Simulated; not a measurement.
# S2KBi, a composed functional: a self-consistent calculation at fixed positions

Program: an electronic-structure code (development build), plane waves with its own PAW datasets. The cell is a crystal's, with a point defect. It was generated, and needn't be a real material.

## Input

Lengths are in Å, energies in eV and positions fractional. Keys for the starting density, mixing and convergence are left out.

```yaml
crystal:
  lattice:
    - [2.103449, 3.527512, -0.106099]
    - [-2.077561, 3.512565, -0.023677]
    - [-0.155625, -2.480318, 7.169686]
  atoms:
    - { symbol: S, position: [0.993576, 0.044206, 0.001875] }
    - { symbol: K, position: [0.440763, 0.48604, 0.4931] }
    - { symbol: S, position: [0.825922, 0.664063, 0.251873] }
    - { symbol: Bi, position: [0.278238, 0.294128, 0.795742] }
kpoints:
  mp_grid: { grid: [5, 5, 3], shift: [0.0, 0.0, 0.0] }
magnetization:
  spin_polarized: false
scf:
  occupations: { method: fermi_dirac }
  lower_state_search: "off"
hamiltonian:
  pseudopotentials: { kind: paw }
  xc:
    exchange: { pbe: { weight: 1.0, kappa: 0.492, mu: 0.2197 } }
    correlation: pbe
basis:
  ecutwfc: 420
```

## Result

- Free energy: -15707.7500 eV per cell, -3926.9375 eV per atom (its zero depends on the PAW datasets)
- Energy extrapolated to zero smearing: -15707.7324 eV per cell
- Valence electrons: 36
- k-points at the start of the run: 38
- Spin: not polarised

Electrons near each atom are the smooth valence density's integral over a sphere (radii in Å: S 1.32, K 1.40, Bi 1.40). The spheres may overlap, only waves up to 11 Å⁻¹ are summed, and the values aren't ionic charges.

| Atom | Electrons |
|---|---|
| S 1 | 5.00 |
| K 2 | 8.03 |
| S 3 | 5.14 |
| Bi 4 | 12.79 |

Long-wave Fourier components of the smooth valence density, as the integral over the cell of the density times exp(-iG·r), in electrons:

| h k l | d, Å | Re | Im |
|---|---|---|---|
| 0 0 1 | 7.119 | 0.93 | 6.75 |
| 0 0 2 | 3.559 | -2.24 | 5.58 |
| 0 1 0 | 3.543 | -6.89 | -7.25 |
| 1 0 0 | 3.521 | -2.20 | -8.04 |
| 1 1 -1 | 3.492 | -0.36 | 2.70 |
| 1 0 -1 | 3.470 | -3.42 | 2.45 |
| 0 1 -1 | 3.381 | -3.04 | -2.31 |
| 1 1 0 | 3.305 | -3.07 | 5.36 |
| 0 1 1 | 2.997 | 16.4 | -2.82 |
| 1 1 -2 | 2.989 | 17.5 | 2.39 |
| 1 0 1 | 2.915 | 15.9 | -2.49 |
| 1 0 -2 | 2.829 | -6.12 | 3.41 |
| 0 1 -2 | 2.724 | -3.48 | 4.40 |
| 1 1 1 | 2.668 | -6.66 | -5.58 |

This state isn't known to be the ground state.
